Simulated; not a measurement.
# Ta3Sn6, PBE: a self-consistent calculation at fixed positions

Program: an electronic-structure code (development build), plane waves with its own PAW datasets. The cell is a known structure type with other elements put in, then strained and with its atoms displaced. It was generated, and needn't be a real material.

## Input

Lengths are in Å, energies in eV and positions fractional. Keys for the starting density, mixing and convergence are left out.

```yaml
crystal:
  lattice:
    - [2.702196, 4.676872, 0.000292]
    - [-2.702679, 4.67715, -0.002417]
    - [0.00418, -0.001893, 8.333497]
  atoms:
    - { symbol: Ta, position: [0.513045, 0.471526, 0.482006] }
    - { symbol: Ta, position: [0.503453, 0.954413, 0.845693] }
    - { symbol: Ta, position: [0.012634, 0.533704, 0.173181] }
    - { symbol: Sn, position: [0.19807, 0.192629, 0.544316] }
    - { symbol: Sn, position: [0.769434, 0.346915, 0.850097] }
    - { symbol: Sn, position: [0.710703, 0.186615, 0.166985] }
    - { symbol: Sn, position: [0.921226, 0.737802, 0.483972] }
    - { symbol: Sn, position: [0.164606, 0.658226, 0.814026] }
    - { symbol: Sn, position: [0.441863, 0.764064, 0.135824] }
kpoints:
  mp_grid: { grid: [4, 4, 2], shift: [0.5, 0.5, 0.5] }
magnetization:
  spin_polarized: false
scf:
  occupations: { method: fermi_dirac, width: 0.0221 }
  lower_state_search: "off"
hamiltonian:
  pseudopotentials: { kind: paw }
  xc: pbe
basis:
  ecutwfc: 420
```

## Result

- Free energy: -65936.4250 eV per cell, -7326.2694 eV per atom (its zero depends on the PAW datasets)
- Energy extrapolated to zero smearing: -65936.4206 eV per cell
- Valence electrons: 123
- k-points at the start of the run: 16
- Spin: not polarised

Electrons near each atom are the smooth valence density's integral over a sphere (radii in Å: Ta 1.40, Sn 1.40). The spheres may overlap, only waves up to 11 Å⁻¹ are summed, and the values aren't ionic charges.

| Atom | Electrons |
|---|---|
| Ta 1 | 10.95 |
| Ta 2 | 11.01 |
| Ta 3 | 10.99 |
| Sn 4 | 12.36 |
| Sn 5 | 12.34 |
| Sn 6 | 12.36 |
| Sn 7 | 12.44 |
| Sn 8 | 12.29 |
| Sn 9 | 12.46 |

Long-wave Fourier components of the smooth valence density, as its integral over the cell times exp(-iG·r), in electrons:

| h k l | d, Å | Re | Im |
|---|---|---|---|
| 0 0 1 | 8.334 | 2.71 | 1.56 |
| 0 1 0 | 4.680 | -13.4 | 4.77 |
| 1 0 0 | 4.680 | -2.38 | 3.20 |
| 1 1 0 | 4.677 | 1.42 | 1.98 |
| 0 0 2 | 4.167 | 2.34 | -2.20 |
| 0 1 -1 | 4.082 | 2.14 | 0.66 |
| 1 0 1 | 4.081 | -0.86 | 9.70 |
| 1 1 -1 | 4.079 | 5.85 | -6.11 |
| 1 0 -1 | 4.079 | -17.1 | 7.43 |
| 0 1 1 | 4.079 | 5.10 | 5.95 |
| 1 1 1 | 4.078 | 9.72 | -8.15 |
| 0 1 -2 | 3.114 | 2.87 | 1.94 |
| 1 0 2 | 3.113 | -4.03 | -3.20 |
| 1 1 -2 | 3.112 | -0.69 | -6.18 |

This state isn't known to be the ground state.
